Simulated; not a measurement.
# F4Cs2Pd, PBE: a self-consistent calculation at fixed positions

Program: an electronic-structure code (development build), plane waves with its own PAW datasets. The cell is a known structure type with other elements put in, then strained and with its atoms displaced. It was generated, and needn't be a real material.

## Input

Lengths are in Å, energies in eV and positions fractional. Keys for the starting density, mixing and convergence are left out.

```yaml
crystal:
  lattice:
    - [0.02539, 4.545535, -0.006111]
    - [4.460321, 0.02539, -0.070137]
    - [2.351499, 2.294929, -6.856926]
  atoms:
    - { symbol: F, position: [0.152528, 0.124095, 0.70751] }
    - { symbol: F, position: [0.872383, 0.850752, 0.304705] }
    - { symbol: Cs, position: [0.364151, 0.425599, 0.276184] }
    - { symbol: Cs, position: [0.693041, 0.659344, 0.707666] }
    - { symbol: F, position: [0.470965, 0.013287, 0.008724] }
    - { symbol: F, position: [0.989194, 0.511001, 0.981811] }
    - { symbol: Pd, position: [0.00337, 0.012237, 0.007248] }
kpoints:
  mp_grid: { grid: [4, 4, 3], shift: [0.0, 0.5, 0.5] }
magnetization:
  spin_polarized: false
scf:
  occupations: { method: fermi_dirac }
  lower_state_search: "off"
hamiltonian:
  pseudopotentials: { kind: paw }
  xc: pbe
basis:
  ecutwfc: 420
```

## Result

- Free energy: -21550.8795 eV per cell, -3078.6971 eV per atom (its zero depends on the PAW datasets)
- Energy extrapolated to zero smearing: -21550.8460 eV per cell
- Valence electrons: 64
- k-points at the start of the run: 24
- Spin: not polarised

Electrons near each atom are the smooth valence density's integral over a sphere (radii in Å: F 0.96, Cs 1.40, Pd 1.40). The spheres may overlap, only waves up to 11 Å⁻¹ are summed, and the values aren't ionic charges.

| Atom | Electrons |
|---|---|
| F 1 | 6.67 |
| F 2 | 6.69 |
| Cs 3 | 6.72 |
| Cs 4 | 6.72 |
| F 5 | 6.67 |
| F 6 | 6.67 |
| Pd 7 | 17.17 |

Long-wave Fourier components of the smooth valence density, as its integral over the cell times exp(-iG·r), in electrons:

| h k l | d, Å | Re | Im |
|---|---|---|---|
| 0 0 1 | 6.816 | 22.7 | -0.32 |
| 1 0 1 | 4.315 | 13.6 | -0.43 |
| 1 0 0 | 4.309 | 17.2 | -0.70 |
| 0 1 1 | 4.278 | 15.7 | -1.53 |
| 0 1 0 | 4.199 | 15.1 | 1.43 |
| 0 0 2 | 3.408 | 7.61 | -0.45 |
| 0 1 2 | 3.234 | 7.41 | -5.15 |
| 1 0 2 | 3.218 | 6.60 | 1.15 |
| 1 0 -1 | 3.210 | 8.00 | -2.33 |
| 1 1 1 | 3.201 | 18.2 | -5.64 |
| 1 -1 0 | 3.165 | 18.5 | -2.80 |
| 0 1 -1 | 3.133 | 6.79 | -2.38 |
| 1 1 2 | 2.925 | -5.54 | -2.46 |
| 1 -1 -1 | 2.894 | -5.57 | -0.37 |

This state isn't known to be the ground state.
